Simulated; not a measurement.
# F2S2Ho2, RPBE: a self-consistent calculation at fixed positions

Program: an electronic-structure code (development build), plane waves with its own PAW datasets. The cell is a slab in vacuum. It was generated, and needn't be a real material.

## Input

Lengths are in Å, energies in eV and positions fractional. Keys for the starting density, mixing and convergence are left out.

```yaml
crystal:
  lattice:
    - [7.012085, 0.0, 0.0]
    - [-0.279275, 3.886912, 0.0]
    - [0.0, 0.0, 19.28338281]
  atoms:
    - { symbol: F, position: [0.976877, 0.760528, 0.53592115] }
    - { symbol: F, position: [0.990127, 0.285223, 0.44122721] }
    - { symbol: S, position: [0.628783, 0.305496, 0.5464121] }
    - { symbol: S, position: [0.356476, 0.780083, 0.44079403] }
    - { symbol: Ho, position: [0.236403, 0.282672, 0.55920597], spin: 4.0 }
    - { symbol: Ho, position: [0.766152, 0.806695, 0.4450254], spin: 4.0 }
kpoints:
  mp_grid: { grid: [3, 5, 1], shift: [0.0, 0.0, 0.0] }
magnetization:
  spin_polarized: true
scf:
  occupations: { method: methfessel_paxton, width: 0.0231 }
hamiltonian:
  pseudopotentials: { kind: paw }
  xc: rpbe
efield:
  axis: 3
  dipole_correction: true
basis:
  ecutwfc: 420
```

## Result

- Free energy: -26099.8899 eV per cell, -4349.9816 eV per atom (its zero depends on the PAW datasets)
- Energy extrapolated to zero smearing: -26099.8899 eV per cell
- Valence electrons: 68
- k-points at the start of the run: 8
- Spin: collinear
- Total spin moment of the cell: about 8.0 μB

Electrons near each atom are the smooth valence density's integral over a sphere (radii in Å: F 0.96, S 1.32, Ho 1.40). The spheres may overlap, only waves up to 11 Å⁻¹ are summed, and the values aren't ionic charges. The spin moments are the program's own, from other spheres that don't overlap.

| Atom | Electrons | Spin moment, μB |
|---|---|---|
| F 1 | 6.68 | 0.01 |
| F 2 | 6.67 | 0.01 |
| S 3 | 5.21 | 0.29 |
| S 4 | 5.10 | 0.41 |
| Ho 5 | 18.70 | 3.43 |
| Ho 6 | 18.70 | 3.59 |

Long-wave Fourier components of the smooth valence density, as its integral over the cell times exp(-iG·r), in electrons:

| h k l | d, Å | Re | Im |
|---|---|---|---|
| 0 0 1 | 19.283 | -63.2 | -0.93 |
| 0 0 2 | 9.642 | 50.1 | 1.57 |
| 1 0 0 | 6.994 | 9.88 | 1.08 |
| 1 0 1 | 6.575 | 0.43 | -2.23 |
| 1 0 -1 | 6.575 | -19.4 | -0.40 |
| 0 0 3 | 6.428 | -31.6 | -1.74 |
| 1 0 2 | 5.661 | -9.96 | 3.51 |
| 1 0 -2 | 5.661 | 26.4 | 0.31 |
| 0 0 4 | 4.821 | 11.6 | 1.38 |
| 1 0 3 | 4.733 | 17.4 | -4.47 |
| 1 0 -3 | 4.733 | -29.7 | -0.72 |
| 1 0 4 | 3.969 | -21.8 | 4.71 |
| 1 0 -4 | 3.969 | 28.8 | 1.41 |
| 0 1 0 | 3.887 | 0.74 | -0.45 |

This state isn't known to be the ground state. An open f shell has many self-consistent states, and a run often ends in a higher one.
